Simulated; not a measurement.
# Zr3O6, PBE: a self-consistent calculation at fixed positions

Program: an electronic-structure code (development build), plane waves with its own PAW datasets. The cell is a slab in vacuum. It was generated, and needn't be a real material.

## Input

Lengths are in Å, energies in eV and positions fractional. Keys for the starting density, mixing and convergence are left out.

```yaml
crystal:
  lattice:
    - [3.613767, 0.0, 0.0]
    - [1.818207, 3.117716, 0.0]
    - [0.0, 0.0, 25.22824713]
  atoms:
    - { symbol: Zr, position: [0.287815, 0.261406, 0.42963584] }
    - { symbol: Zr, position: [0.641871, 0.607714, 0.54633951] }
    - { symbol: Zr, position: [0.974725, 0.971725, 0.66391898] }
    - { symbol: O, position: [0.31471, 0.258339, 0.33608102] }
    - { symbol: O, position: [0.613262, 0.621789, 0.46216236] }
    - { symbol: O, position: [0.973385, 0.963848, 0.57483273] }
    - { symbol: O, position: [0.941022, 0.976141, 0.39924088] }
    - { symbol: O, position: [0.275088, 0.313739, 0.51592611] }
    - { symbol: O, position: [0.632567, 0.65167, 0.63557458] }
kpoints:
  mp_grid: { grid: [6, 6, 1], shift: [0.5, 0.0, 0.0] }
magnetization:
  spin_polarized: false
scf:
  occupations: { method: fermi_dirac }
hamiltonian:
  pseudopotentials: { kind: paw }
  xc: pbe
basis:
  ecutwfc: 420
```

## Result

- Free energy: -15961.1247 eV per cell, -1773.4583 eV per atom (its zero depends on the PAW datasets)
- Energy extrapolated to zero smearing: -15960.9671 eV per cell
- Valence electrons: 72
- k-points at the start of the run: 18
- Spin: not polarised

Electrons near each atom are the smooth valence density's integral over a sphere (radii in Å: Zr 1.40, O 0.95). The spheres may overlap, only waves up to 11 Å⁻¹ are summed, and the values aren't ionic charges.

| Atom | Electrons |
|---|---|
| Zr 1 | 10.09 |
| Zr 2 | 10.22 |
| Zr 3 | 9.91 |
| O 4 | 5.17 |
| O 5 | 5.79 |
| O 6 | 5.78 |
| O 7 | 5.61 |
| O 8 | 5.80 |
| O 9 | 5.73 |

Long-wave Fourier components of the smooth valence density, as its integral over the cell times exp(-iG·r), in electrons:

| h k l | d, Å | Re | Im |
|---|---|---|---|
| 0 0 1 | 25.228 | -57.0 | 6.12 |
| 0 0 2 | 12.614 | 24.0 | -5.71 |
| 0 0 3 | 8.409 | 2.83 | -0.47 |
| 0 0 4 | 6.307 | -9.86 | 5.74 |
| 0 0 5 | 5.046 | 2.97 | -4.85 |
| 0 0 6 | 4.205 | 2.64 | -1.53 |
| 0 0 7 | 3.604 | 1.33 | 8.48 |
| 0 0 8 | 3.154 | -10.5 | -11.5 |
| 1 1 0 | 3.131 | -0.34 | -2.85 |
| 1 0 0 | 3.122 | 0.43 | -0.10 |
| 0 1 0 | 3.118 | 1.71 | -1.26 |
| 1 1 1 | 3.108 | 6.48 | 12.7 |
| 1 1 -1 | 3.108 | -3.60 | -5.31 |
| 1 0 1 | 3.098 | -7.39 | 3.80 |

This state isn't known to be the ground state.
